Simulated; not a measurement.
# Zn13Fe, PBE: a self-consistent calculation at fixed positions

Program: an electronic-structure code (development build), plane waves with its own PAW datasets. The cell is a slab in vacuum. It was generated, and needn't be a real material.

## Input

Lengths are in Å, energies in eV and positions fractional. Keys for the starting density, mixing and convergence are left out.

```yaml
crystal:
  lattice:
    - [4.993326, 0.0, 0.0]
    - [-0.618171, -6.563728, 0.0]
    - [0.0, 0.0, 14.350832]
  atoms:
    - { symbol: Zn, position: [0.921669, 0.156595, 0.210794] }
    - { symbol: Fe, position: [0.398451, 0.192875, 0.204236] }
    - { symbol: Zn, position: [0.956555, 0.660465, 0.049226] }
    - { symbol: Zn, position: [0.928035, 0.689423, 0.358655] }
    - { symbol: Zn, position: [0.29672, 0.460629, 0.297057] }
    - { symbol: Zn, position: [0.567427, 0.866066, 0.123952] }
    - { symbol: Zn, position: [0.220583, 0.040149, 0.379106] }
    - { symbol: Zn, position: [0.565937, 0.888306, 0.310682] }
    - { symbol: Zn, position: [0.618133, 0.27429, 0.047799] }
    - { symbol: Zn, position: [0.296347, 0.442959, 0.117865] }
    - { symbol: Zn, position: [0.664241, 0.269253, 0.36135] }
    - { symbol: Zn, position: [0.186052, 0.81902, 0.234514] }
    - { symbol: Zn, position: [0.132618, 0.029997, 0.062966] }
    - { symbol: Zn, position: [0.733206, 0.49833, 0.219878] }
kpoints:
  mp_grid: { grid: [4, 3, 1], shift: [0.5, 0.0, 0.0] }
magnetization:
  spin_polarized: false
scf:
  occupations: { method: fermi_dirac }
  lower_state_search: "off"
hamiltonian:
  pseudopotentials: { kind: paw }
  xc: pbe
basis:
  ecutwfc: 420
```

## Result

- Free energy: -47621.8152 eV per cell, -3401.5582 eV per atom (its zero depends on the PAW datasets)
- Energy extrapolated to zero smearing: -47621.7008 eV per cell
- Valence electrons: 172
- k-points at the start of the run: 6
- Spin: not polarised

Electrons near each atom are the smooth valence density's integral over a sphere (radii in Å: Zn 1.40, Fe 1.40). The spheres may overlap, only waves up to 11 Å⁻¹ are summed, and the values aren't ionic charges.

| Atom | Electrons |
|---|---|
| Zn 1 | 11.48 |
| Fe 2 | 16.20 |
| Zn 3 | 11.11 |
| Zn 4 | 11.34 |
| Zn 5 | 11.50 |
| Zn 6 | 11.25 |
| Zn 7 | 11.26 |
| Zn 8 | 11.58 |
| Zn 9 | 11.16 |
| Zn 10 | 11.65 |
| Zn 11 | 11.28 |
| Zn 12 | 11.67 |
| Zn 13 | 11.20 |
| Zn 14 | 11.49 |

Long-wave Fourier components of the smooth valence density, as its integral over the cell times exp(-iG·r), in electrons:

| h k l | d, Å | Re | Im |
|---|---|---|---|
| 0 0 1 | 14.351 | 29.7 | -126 |
| 0 0 2 | 7.175 | -37.4 | -15.7 |
| 0 1 0 | 6.564 | 8.18 | -11.5 |
| 0 1 1 | 5.969 | -11.2 | -10.3 |
| 0 1 -1 | 5.969 | 6.06 | 0.61 |
| 1 0 0 | 4.971 | -8.95 | -8.77 |
| 0 1 2 | 4.843 | -6.53 | 5.73 |
| 0 1 -2 | 4.843 | 8.18 | 1.56 |
| 0 0 3 | 4.784 | 18.8 | -13.0 |
| 1 0 1 | 4.697 | -9.07 | 9.21 |
| 1 0 -1 | 4.697 | 8.15 | -13.3 |
| 1 -1 0 | 4.155 | -0.59 | -33.6 |
| 1 0 2 | 4.086 | 6.66 | 11.0 |
| 1 0 -2 | 4.086 | 18.3 | 1.55 |

This state isn't known to be the ground state.
